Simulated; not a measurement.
# Sn2Er2Pd4, LDA: a self-consistent calculation at fixed positions

Program: an electronic-structure code (development build), plane waves with its own PAW datasets. The cell is a known structure type with other elements put in, at an estimated volume. It was generated, and needn't be a real material.

## Input

Lengths are in Å, energies in eV and positions fractional. Keys for the starting density, mixing and convergence are left out.

```yaml
crystal:
  lattice:
    - [2.212201, 3.831642, 0.0]
    - [-2.212201, 3.831642, 0.0]
    - [0.0, 0.0, 8.792735]
  atoms:
    - { symbol: Sn, position: [0.0, 0.0, 0.0] }
    - { symbol: Sn, position: [0.0, 0.0, 0.5] }
    - { symbol: Er, position: [0.3333, 0.3334, 0.25] }
    - { symbol: Er, position: [0.6666, 0.6667, 0.75] }
    - { symbol: Pd, position: [0.3333, 0.3334, 0.59] }
    - { symbol: Pd, position: [0.6666, 0.6667, 0.09] }
    - { symbol: Pd, position: [0.3333, 0.3334, 0.91] }
    - { symbol: Pd, position: [0.6667, 0.6667, 0.41] }
kpoints:
  mp_grid: { grid: [5, 5, 2], shift: [0.0, 0.0, 0.0] }
magnetization:
  spin_polarized: false
scf:
  occupations: { method: fermi_dirac, width: 0.1454 }
  lower_state_search: "off"
hamiltonian:
  pseudopotentials: { kind: paw }
  xc: lda
basis:
  ecutwfc: 420
```

## Result

- Free energy: -62868.3806 eV per cell, -7858.5476 eV per atom (its zero depends on the PAW datasets)
- Energy extrapolated to zero smearing: -62867.4069 eV per cell
- Valence electrons: 144
- k-points at the start of the run: 26
- Spin: not polarised

Electrons near each atom are the smooth valence density's integral over a sphere (radii in Å: Sn 1.40, Er 1.40, Pd 1.40). The spheres may overlap, only waves up to 11 Å⁻¹ are summed, and the values aren't ionic charges.

| Atom | Electrons |
|---|---|
| Sn 1 | 12.52 |
| Sn 2 | 12.52 |
| Er 3 | 20.11 |
| Er 4 | 20.11 |
| Pd 5 | 17.51 |
| Pd 6 | 17.51 |
| Pd 7 | 17.51 |
| Pd 8 | 17.51 |

Long-wave Fourier components of the smooth valence density, as the integral over the cell of the density times exp(-iG·r), in electrons:

| h k l | d, Å | Re | Im |
|---|---|---|---|
| 0 0 2 | 4.396 | 10.6 | 0.00 |
| 0 1 0 | 3.832 | -24.5 | 0.01 |
| 1 0 0 | 3.832 | -24.5 | -0.01 |
| 1 1 0 | 3.832 | -24.5 | 0.00 |
| 0 1 1 | 3.513 | -3.44 | 0.00 |
| 0 1 -1 | 3.513 | 3.44 | 0.00 |
| 1 0 1 | 3.513 | -3.44 | -0.01 |
| 1 0 -1 | 3.513 | 3.43 | 0.00 |
| 1 1 1 | 3.513 | 3.45 | 0.00 |
| 1 1 -1 | 3.513 | -3.44 | -0.01 |
| 0 1 2 | 2.889 | 20.3 | 0.00 |
| 0 1 -2 | 2.889 | 20.3 | 0.00 |
| 1 0 2 | 2.889 | 20.3 | 0.01 |
| 1 0 -2 | 2.889 | 20.3 | 0.00 |

This state isn't known to be the ground state. Spin polarisation was switched off, and a magnetic state may lie much lower.
